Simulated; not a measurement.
# Ca4Au4Zn4, a composed functional: a self-consistent calculation at fixed positions

Program: an electronic-structure code (development build), plane waves with its own PAW datasets. The cell is disordered. It was generated, and needn't be a real material.

## Input

Lengths are in Å, energies in eV and positions fractional. Keys for the starting density, mixing and convergence are left out.

```yaml
crystal:
  lattice:
    - [5.350116, 0.160166, -0.583554]
    - [0.244103, 7.998645, 0.721114]
    - [0.306869, 0.560668, 6.697599]
  atoms:
    - { symbol: Ca, position: [0.971503, 0.683322, 0.857975] }
    - { symbol: Ca, position: [0.489183, 0.855627, 0.954421] }
    - { symbol: Ca, position: [0.683156, 0.317197, 0.26134] }
    - { symbol: Ca, position: [0.207234, 0.401448, 0.650803] }
    - { symbol: Au, position: [0.148289, 0.131285, 0.464859] }
    - { symbol: Au, position: [0.761664, 0.173018, 0.881918] }
    - { symbol: Au, position: [0.386798, 0.731973, 0.596252] }
    - { symbol: Au, position: [0.736756, 0.957662, 0.499685] }
    - { symbol: Zn, position: [0.316771, 0.937966, 0.272631] }
    - { symbol: Zn, position: [0.233046, 0.227156, 0.056773] }
    - { symbol: Zn, position: [0.160598, 0.642892, 0.272583] }
    - { symbol: Zn, position: [0.702008, 0.657788, 0.346207] }
kpoints:
  mp_grid: { grid: [4, 3, 3], shift: [0.0, 0.0, 0.5] }
magnetization:
  spin_polarized: false
scf:
  occupations: { method: fermi_dirac, width: 0.021 }
  lower_state_search: "off"
hamiltonian:
  pseudopotentials: { kind: paw }
  xc: { exchange: { slater: 0.26, b88: 0.74 }, correlation: lyp }
basis:
  ecutwfc: 420
```

## Result

- Free energy: -72682.7132 eV per cell, -6056.8928 eV per atom (its zero depends on the PAW datasets)
- Energy extrapolated to zero smearing: -72682.7096 eV per cell
- Valence electrons: 164
- k-points at the start of the run: 19
- Spin: not polarised

Electrons near each atom are the smooth valence density's integral over a sphere (radii in Å: Ca 1.40, Au 1.40, Zn 1.40). The spheres may overlap, only waves up to 11 Å⁻¹ are summed, and the values aren't ionic charges.

| Atom | Electrons |
|---|---|
| Ca 1 | 8.49 |
| Ca 2 | 8.61 |
| Ca 3 | 8.42 |
| Ca 4 | 8.56 |
| Au 5 | 17.95 |
| Au 6 | 17.74 |
| Au 7 | 18.07 |
| Au 8 | 17.87 |
| Zn 9 | 11.64 |
| Zn 10 | 11.19 |
| Zn 11 | 11.31 |
| Zn 12 | 11.28 |

Long-wave Fourier components of the smooth valence density, as its integral over the cell times exp(-iG·r), in electrons:

| h k l | d, Å | Re | Im |
|---|---|---|---|
| 0 1 0 | 7.898 | 25.0 | 6.82 |
| 0 0 1 | 6.609 | -26.3 | -9.72 |
| 0 1 1 | 5.579 | -5.62 | -19.9 |
| 1 0 0 | 5.364 | -4.70 | -9.86 |
| 0 1 -1 | 4.677 | -11.0 | -18.4 |
| 1 1 0 | 4.570 | -2.55 | -11.0 |
| 1 -1 0 | 4.316 | -9.91 | 24.4 |
| 1 0 -1 | 4.315 | 10.4 | 6.52 |
| 1 0 1 | 4.029 | -6.94 | 8.00 |
| 0 2 0 | 3.949 | -27.7 | -23.2 |
| 1 -1 -1 | 3.897 | 7.35 | -10.7 |
| 1 1 1 | 3.837 | -15.4 | 15.7 |
| 0 2 1 | 3.690 | -19.8 | -6.30 |
| 1 1 -1 | 3.686 | 14.0 | 4.00 |

This state isn't known to be the ground state.
